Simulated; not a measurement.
# Rb2SnBr6, PBE: a self-consistent calculation at fixed positions

Program: an electronic-structure code (development build), plane waves with its own PAW datasets. The cell is a known structure type with other elements put in, at an estimated volume. It was generated, and needn't be a real material.

## Input

Lengths are in Å, energies in eV and positions fractional. Keys for the starting density, mixing and convergence are left out.

```yaml
crystal:
  lattice:
    - [0.0, 5.182186, 5.182186]
    - [5.182186, 0.0, 5.182186]
    - [5.182186, 5.182186, 0.0]
  atoms:
    - { symbol: Rb, position: [0.25, 0.25, 0.25] }
    - { symbol: Rb, position: [0.75, 0.75, 0.75] }
    - { symbol: Sn, position: [0.0, 0.0, 0.0] }
    - { symbol: Br, position: [0.76, 0.24, 0.24] }
    - { symbol: Br, position: [0.24, 0.76, 0.24] }
    - { symbol: Br, position: [0.24, 0.76, 0.76] }
    - { symbol: Br, position: [0.76, 0.24, 0.76] }
    - { symbol: Br, position: [0.24, 0.24, 0.76] }
    - { symbol: Br, position: [0.76, 0.76, 0.24] }
kpoints:
  mp_grid: { grid: [3, 3, 3], shift: [0.0, 0.0, 0.0] }
magnetization:
  spin_polarized: false
scf:
  occupations: { method: fermi_dirac }
  lower_state_search: "off"
hamiltonian:
  pseudopotentials: { kind: paw }
  xc: pbe
basis:
  ecutwfc: 420
```

## Result

- Free energy: -29267.9247 eV per cell, -3251.9916 eV per atom (its zero depends on the PAW datasets)
- Energy extrapolated to zero smearing: -29267.9247 eV per cell
- Valence electrons: 74
- k-points at the start of the run: 4
- Spin: not polarised

Electrons near each atom are the smooth valence density's integral over a sphere (radii in Å: Rb 1.40, Sn 1.40, Br 1.40). The spheres may overlap, only waves up to 11 Å⁻¹ are summed, and the values aren't ionic charges.

| Atom | Electrons |
|---|---|
| Rb 1 | 7.44 |
| Rb 2 | 7.44 |
| Sn 3 | 12.52 |
| Br 4 | 6.17 |
| Br 5 | 6.17 |
| Br 6 | 6.17 |
| Br 7 | 6.17 |
| Br 8 | 6.17 |
| Br 9 | 6.17 |

Long-wave Fourier components of the smooth valence density, as its integral over the cell times exp(-iG·r), in electrons:

| h k l | d, Å | Re | Im |
|---|---|---|---|
| 0 1 0 | 5.984 | 13.9 | 0.00 |
| 1 0 0 | 5.984 | 13.9 | 0.00 |
| 1 1 1 | 5.984 | 13.9 | 0.00 |
| 0 0 1 | 5.984 | 13.9 | 0.00 |
| 0 1 1 | 5.182 | 8.49 | 0.00 |
| 1 0 1 | 5.182 | 8.49 | 0.00 |
| 1 1 0 | 5.182 | 8.49 | 0.00 |
| 1 1 2 | 3.664 | 11.9 | 0.00 |
| 1 2 1 | 3.664 | 11.9 | 0.00 |
| 1 -1 0 | 3.664 | 11.9 | 0.00 |
| 2 1 1 | 3.664 | 11.9 | 0.00 |
| 0 1 -1 | 3.664 | 11.9 | 0.00 |
| 1 0 -1 | 3.664 | 11.9 | 0.00 |
| 0 1 2 | 3.125 | 7.95 | 0.00 |

This state isn't known to be the ground state.
